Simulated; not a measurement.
# Ti2O4, a composed functional: a self-consistent calculation at fixed positions

Program: an electronic-structure code (development build), plane waves with its own PAW datasets. The cell is strained, with displaced atoms. It was generated, and needn't be a real material.

## Input

Lengths are in Å, energies in eV and positions fractional. Keys for the starting density, mixing and convergence are left out.

```yaml
crystal:
  lattice:
    - [-1.90338597, 1.89266859, 4.68495048]
    - [1.81977985, -1.85104064, 4.6351729]
    - [1.88235385, 1.83000852, -4.66840435]
  atoms:
    - { symbol: Ti, position: [0.99851265, 0.99659314, 0.99568245], spin: 1.0 }
    - { symbol: Ti, position: [0.75080109, 0.25138773, 0.50344806], spin: 1.0 }
    - { symbol: O, position: [0.17819184, 0.17878734, 0.0015421] }
    - { symbol: O, position: [0.9286849, 0.42649697, 0.50022046] }
    - { symbol: O, position: [0.57374725, 0.06842647, 0.49960418] }
    - { symbol: O, position: [0.82709326, 0.81888059, 0.99662834] }
kpoints:
  mp_grid: { grid: [3, 3, 4], shift: [0, 0, 0] }
magnetization:
  spin_polarized: true
scf:
  occupations: { method: fermi_dirac }
hamiltonian:
  pseudopotentials: { kind: paw }
  xc:
    exchange: pbe
    correlation: pbe
    exx: [{ coeff: 0.271, omega: 1.072 }, { coeff: 0.132 }]
basis:
  ecutwfc: 420
```

## Result

The hybrid ran on the mesh above. Its free energy and density were then corrected to a 5×5×7 mesh, by adding the change that a PBE run showed between the two meshes.

- Free energy: -7270.3131 eV per cell, -1211.7188 eV per atom (its zero depends on the PAW datasets)
- Valence electrons: 48
- k-points at the start of the run: 19
- Spin: collinear, with every site's spin moment under 0.01 μB

Electrons near each atom are the smooth valence density's integral over a sphere (radii in Å: Ti 1.40, O 0.95). The spheres may overlap, only waves up to 11 Å⁻¹ are summed, and the values aren't ionic charges.

| Atom | Electrons |
|---|---|
| Ti 1 | 13.58 |
| Ti 2 | 13.42 |
| O 3 | 6.01 |
| O 4 | 6.02 |
| O 5 | 6.01 |
| O 6 | 6.04 |

Long-wave Fourier components of the smooth valence density, as its integral over the cell times exp(-iG·r), in electrons:

| h k l | d, Å | Re | Im |
|---|---|---|---|
| 1 1 -1 | 4.659 | 0.18 | 0.11 |
| 1 0 0 | 3.467 | 12.4 | 12.2 |
| 1 0 -1 | 3.461 | 12.6 | -12.5 |
| 0 1 -1 | 3.446 | 12.0 | 12.1 |
| 0 1 0 | 3.419 | 12.0 | -11.8 |
| 1 -1 0 | 2.640 | 0.00 | -0.11 |
| 0 0 1 | 2.610 | 0.00 | 0.37 |
| 2 1 -2 | 2.401 | -1.88 | -1.47 |
| 2 1 -1 | 2.395 | -1.69 | 1.98 |
| 1 2 -2 | 2.375 | -1.72 | 1.72 |
| 1 2 -1 | 2.359 | -1.47 | -1.42 |
| 2 2 -2 | 2.330 | 7.48 | 0.16 |
| 2 0 -1 | 2.316 | 2.59 | 0.26 |
| 1 1 -2 | 2.284 | 2.44 | 0.09 |

This state isn't known to be the ground state.
